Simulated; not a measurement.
# O9Ag2Sr2Ca3, a composed functional: a self-consistent calculation at fixed positions

Program: an electronic-structure code (development build), plane waves with its own PAW datasets. The cell is a known structure type with other elements put in, at an estimated volume, with no exact symmetry. It was generated, and needn't be a real material.

## Input

Lengths are in Å, energies in eV and positions fractional. Keys for the starting density, mixing and convergence are left out.

```yaml
crystal:
  lattice:
    - [2.91192257, 5.04001428, 0.02590949]
    - [-2.90252102, 5.03458696, 0.0261608]
    - [-2.90600075, 1.71776128, 8.02574177]
  atoms:
    - { symbol: O, position: [0.146139, 0.071553, 0.310751] }
    - { symbol: O, position: [0.781871, 0.843425, 0.31115] }
    - { symbol: O, position: [0.363296, 0.487594, 0.308464] }
    - { symbol: O, position: [0.206051, 0.955346, 0.681676] }
    - { symbol: O, position: [0.630957, 0.157678, 0.688498] }
    - { symbol: O, position: [0.842359, 0.531627, 0.697479] }
    - { symbol: O, position: [0.24686, 0.758747, 0.996788] }
    - { symbol: O, position: [0.002709, 0.265537, 0.998983] }
    - { symbol: O, position: [0.737947, 0.006526, 0.003516] }
    - { symbol: Ag, position: [0.070554, 0.864774, 0.198505] }
    - { symbol: Ag, position: [0.934897, 0.138401, 0.802326] }
    - { symbol: Sr, position: [0.205386, 0.590895, 0.616378] }
    - { symbol: Sr, position: [0.797559, 0.40575, 0.389999] }
    - { symbol: Ca, position: [0.361757, 0.259325, 0.100044] }
    - { symbol: Ca, position: [0.639154, 0.739675, 0.887653] }
    - { symbol: Ca, position: [0.497873, 0.996638, 0.502935] }
kpoints:
  mp_grid: { grid: [4, 4, 3], shift: [0.5, 0.0, 0.0] }
magnetization:
  spin_polarized: false
scf:
  occupations: { method: cold, width: 0.0393 }
  lower_state_search: "off"
hamiltonian:
  pseudopotentials: { kind: paw }
  xc: { exchange: r2scan, correlation: pbe }
basis:
  ecutwfc: 500
```

## Result

- Free energy: -32899.5003 eV per cell, -2056.2188 eV per atom (its zero depends on the PAW datasets)
- Energy extrapolated to zero smearing: -32899.5005 eV per cell
- Valence electrons: 142
- k-points at the start of the run: 24
- Spin: not polarised

Electrons near each atom are the smooth valence density's integral over a sphere (radii in Å: O 0.95, Ag 1.40, Sr 1.40, Ca 1.40). The spheres may overlap, only waves up to 11 Å⁻¹ are summed, and the values aren't ionic charges.

| Atom | Electrons |
|---|---|
| O 1 | 5.70 |
| O 2 | 5.69 |
| O 3 | 5.71 |
| O 4 | 5.71 |
| O 5 | 5.71 |
| O 6 | 5.73 |
| O 7 | 5.58 |
| O 8 | 5.60 |
| O 9 | 5.59 |
| Ag 10 | 18.71 |
| Ag 11 | 18.70 |
| Sr 12 | 8.14 |
| Sr 13 | 8.17 |
| Ca 14 | 8.55 |
| Ca 15 | 8.55 |
| Ca 16 | 8.59 |

Long-wave Fourier components of the smooth valence density, as its integral over the cell times exp(-iG·r), in electrons:

| h k l | d, Å | Re | Im |
|---|---|---|---|
| 0 0 1 | 8.017 | 7.81 | 0.91 |
| 1 0 0 | 4.938 | 22.3 | -0.48 |
| 0 1 1 | 4.930 | 21.6 | -0.91 |
| 1 1 0 | 4.920 | 19.6 | -1.54 |
| 1 1 1 | 4.663 | 25.2 | -0.50 |
| 1 0 -1 | 4.640 | 27.4 | 0.02 |
| 0 1 0 | 4.633 | 26.2 | -0.64 |
| 0 0 2 | 4.008 | -18.6 | 0.03 |
| 1 0 1 | 3.872 | -5.91 | -0.43 |
| 0 1 2 | 3.869 | -3.93 | -2.43 |
| 1 1 -1 | 3.842 | -6.75 | 1.18 |
| 1 1 2 | 3.497 | -1.23 | 0.21 |
| 1 0 -2 | 3.471 | -1.02 | -1.51 |
| 0 1 -1 | 3.468 | -2.84 | -0.27 |

This state isn't known to be the ground state.
